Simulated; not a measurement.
# Ba2B2Zn2, r2SCAN: a self-consistent calculation at fixed positions

Program: an electronic-structure code (development build), plane waves with its own PAW datasets. The cell is a known structure type with other elements put in, then strained and with its atoms displaced. It was generated, and needn't be a real material.

## Input

Lengths are in Å, energies in eV and positions fractional. Keys for the starting density, mixing and convergence are left out.

```yaml
crystal:
  lattice:
    - [2.093156, 3.633268, -0.025462]
    - [-2.079569, 3.625424, 0.016829]
    - [-0.093346, -0.011001, 9.214626]
  atoms:
    - { symbol: Ba, position: [0.964559, 0.013813, 0.017545] }
    - { symbol: Ba, position: [0.002843, 0.980461, 0.50434] }
    - { symbol: B, position: [0.310226, 0.351984, 0.265998] }
    - { symbol: B, position: [0.647641, 0.692964, 0.735006] }
    - { symbol: Zn, position: [0.349709, 0.315655, 0.741103] }
    - { symbol: Zn, position: [0.684797, 0.609281, 0.250484] }
kpoints:
  mp_grid: { grid: [5, 5, 2], shift: [0.0, 0.0, 0.5] }
magnetization:
  spin_polarized: false
scf:
  occupations: { method: fermi_dirac }
  lower_state_search: "off"
hamiltonian:
  pseudopotentials: { kind: paw }
  xc: r2scan
basis:
  ecutwfc: 500
```

## Result

- Free energy: -18891.1508 eV per cell, -3148.5251 eV per atom (its zero depends on the PAW datasets)
- Energy extrapolated to zero smearing: -18891.0683 eV per cell
- Valence electrons: 50
- k-points at the start of the run: 25
- Spin: not polarised

Electrons near each atom are the smooth valence density's integral over a sphere (radii in Å: Ba 1.40, B 1.15, Zn 1.40). The spheres may overlap, only waves up to 11 Å⁻¹ are summed, and the values aren't ionic charges.

| Atom | Electrons |
|---|---|
| Ba 1 | 7.38 |
| Ba 2 | 7.41 |
| B 3 | 2.36 |
| B 4 | 2.33 |
| Zn 5 | 11.26 |
| Zn 6 | 11.33 |

Long-wave Fourier components of the smooth valence density, as its integral over the cell times exp(-iG·r), in electrons:

| h k l | d, Å | Re | Im |
|---|---|---|---|
| 0 0 1 | 9.213 | -1.30 | -0.74 |
| 0 0 2 | 4.607 | -12.9 | -2.71 |
| 1 1 0 | 3.629 | 0.04 | 0.22 |
| 1 0 0 | 3.623 | -1.74 | 1.68 |
| 0 1 0 | 3.611 | -3.44 | -2.21 |
| 1 0 -1 | 3.393 | -12.4 | 3.80 |
| 0 1 1 | 3.381 | 11.3 | 3.04 |
| 1 1 -1 | 3.379 | 13.9 | 2.14 |
| 1 1 1 | 3.374 | -13.1 | -2.74 |
| 1 0 1 | 3.350 | 13.0 | -0.98 |
| 0 1 -1 | 3.344 | -10.6 | -3.85 |
| 0 0 3 | 3.071 | 2.06 | -0.73 |
| 1 0 -2 | 2.874 | 15.6 | 0.10 |
| 0 1 2 | 2.865 | 16.4 | 1.67 |

This state isn't known to be the ground state.
